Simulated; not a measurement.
# Mo4As2, PBE: a self-consistent calculation at fixed positions

Program: an electronic-structure code (development build), plane waves with its own PAW datasets. The cell is a known structure type with other elements put in, then strained and with its atoms displaced. It was generated, and needn't be a real material.

## Input

Lengths are in Å, energies in eV and positions fractional. Keys for the starting density, mixing and convergence are left out.

```yaml
crystal:
  lattice:
    - [3.87797, -0.000892, 0.081139]
    - [-0.000892, 3.777636, -0.051429]
    - [0.143284, -0.090819, 6.61531]
  atoms:
    - { symbol: Mo, position: [0.009973, 0.985212, 0.983363] }
    - { symbol: Mo, position: [0.458124, 0.542189, 0.994594] }
    - { symbol: Mo, position: [0.482532, 0.970234, 0.683858] }
    - { symbol: Mo, position: [0.000276, 0.499802, 0.323057] }
    - { symbol: As, position: [0.516382, 0.975669, 0.291188] }
    - { symbol: As, position: [0.00061, 0.498293, 0.735607] }
kpoints:
  mp_grid: { grid: [5, 5, 3], shift: [0.0, 0.5, 0.5] }
magnetization:
  spin_polarized: false
scf:
  occupations: { method: fermi_dirac }
  lower_state_search: "off"
hamiltonian:
  pseudopotentials: { kind: paw }
  xc: pbe
basis:
  ecutwfc: 420
```

## Result

- Free energy: -29535.2465 eV per cell, -4922.5411 eV per atom (its zero depends on the PAW datasets)
- Energy extrapolated to zero smearing: -29535.1564 eV per cell
- Valence electrons: 86
- k-points at the start of the run: 38
- Spin: not polarised

Electrons near each atom are the smooth valence density's integral over a sphere (radii in Å: Mo 1.40, As 1.40). The spheres may overlap, only waves up to 11 Å⁻¹ are summed, and the values aren't ionic charges.

| Atom | Electrons |
|---|---|
| Mo 1 | 13.17 |
| Mo 2 | 13.16 |
| Mo 3 | 12.77 |
| Mo 4 | 12.60 |
| As 5 | 14.45 |
| As 6 | 14.67 |

Long-wave Fourier components of the smooth valence density, as its integral over the cell times exp(-iG·r), in electrons:

| h k l | d, Å | Re | Im |
|---|---|---|---|
| 0 0 1 | 6.609 | 9.39 | 2.32 |
| 1 0 0 | 3.875 | 0.44 | -3.10 |
| 0 1 0 | 3.777 | 0.01 | 6.82 |
| 1 0 1 | 3.407 | 3.82 | 3.30 |
| 0 1 -1 | 3.318 | -1.15 | 6.92 |
| 0 0 2 | 3.304 | -13.8 | 6.22 |
| 1 0 -1 | 3.283 | -0.45 | -8.81 |
| 0 1 1 | 3.241 | -1.06 | -2.92 |
| 1 1 0 | 2.705 | -18.3 | -2.37 |
| 1 -1 0 | 2.704 | -19.4 | 5.49 |
| 1 0 2 | 2.569 | -1.36 | 2.21 |
| 1 -1 1 | 2.547 | 21.7 | 1.68 |
| 0 1 -2 | 2.521 | 0.90 | 2.96 |
| 1 1 1 | 2.513 | 22.0 | 1.77 |

This state isn't known to be the ground state.
